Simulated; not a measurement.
# TeCu2Na2O6, PBEsol: a self-consistent calculation at fixed positions

Program: an electronic-structure code (development build), plane waves with its own PAW datasets. The cell is a slab in vacuum. It was generated, and needn't be a real material.

## Input

Lengths are in Å, energies in eV and positions fractional. Keys for the starting density, mixing and convergence are left out.

```yaml
crystal:
  lattice:
    - [5.194578, 0.0, 0.0]
    - [1.204229, -5.794781, 0.0]
    - [0.0, 0.0, 12.821774]
  atoms:
    - { symbol: Te, position: [0.765724, 0.135748, 0.185446] }
    - { symbol: Cu, position: [0.289669, 0.23746, 0.290706] }
    - { symbol: Cu, position: [0.241299, 0.053583, 0.054643] }
    - { symbol: Na, position: [0.038032, 0.568944, 0.102957] }
    - { symbol: Na, position: [0.520338, 0.696482, 0.247724] }
    - { symbol: O, position: [0.093322, 0.949154, 0.181993] }
    - { symbol: O, position: [0.900541, 0.260403, 0.04434] }
    - { symbol: O, position: [0.435385, 0.371919, 0.155568] }
    - { symbol: O, position: [0.642264, 0.016167, 0.289508] }
    - { symbol: O, position: [0.600995, 0.919463, 0.082796] }
    - { symbol: O, position: [0.939862, 0.383354, 0.255968] }
kpoints:
  mp_grid: { grid: [4, 3, 1], shift: [0.0, 0.5, 0.0] }
magnetization:
  spin_polarized: false
scf:
  occupations: { method: cold, width: 0.0351 }
  lower_state_search: "off"
hamiltonian:
  pseudopotentials: { kind: paw }
  xc: pbesol
basis:
  ecutwfc: 420
```

## Result

- Free energy: -26388.2935 eV per cell, -2398.9358 eV per atom (its zero depends on the PAW datasets)
- Energy extrapolated to zero smearing: -26388.2935 eV per cell
- Valence electrons: 108
- k-points at the start of the run: 7
- Spin: not polarised

Electrons near each atom are the smooth valence density's integral over a sphere (radii in Å: Te 1.40, Cu 1.40, Na 1.40, O 0.95). The spheres may overlap, only waves up to 11 Å⁻¹ are summed, and the values aren't ionic charges.

| Atom | Electrons |
|---|---|
| Te 1 | 15.48 |
| Cu 2 | 18.66 |
| Cu 3 | 18.78 |
| Na 4 | 8.42 |
| Na 5 | 8.37 |
| O 6 | 5.74 |
| O 7 | 5.54 |
| O 8 | 5.59 |
| O 9 | 5.88 |
| O 10 | 5.56 |
| O 11 | 5.61 |

Long-wave Fourier components of the smooth valence density, as its integral over the cell times exp(-iG·r), in electrons:

| h k l | d, Å | Re | Im |
|---|---|---|---|
| 0 0 1 | 12.822 | 41.0 | -79.0 |
| 0 0 2 | 6.411 | -25.9 | -35.0 |
| 0 1 0 | 5.795 | 23.9 | -31.8 |
| 0 1 1 | 5.280 | -8.94 | -19.0 |
| 0 1 -1 | 5.280 | 39.1 | 6.32 |
| 1 0 0 | 5.086 | -0.91 | -13.8 |
| 1 0 1 | 4.728 | 2.06 | -0.98 |
| 1 0 -1 | 4.728 | 14.5 | -10.8 |
| 0 1 2 | 4.299 | 4.81 | 1.00 |
| 0 1 -2 | 4.299 | 6.46 | 21.0 |
| 1 1 0 | 4.278 | -16.3 | -9.41 |
| 0 0 3 | 4.274 | 3.33 | 2.64 |
| 1 1 1 | 4.058 | 1.35 | -0.24 |
| 1 1 -1 | 4.058 | 0.47 | -22.9 |

This state isn't known to be the ground state.
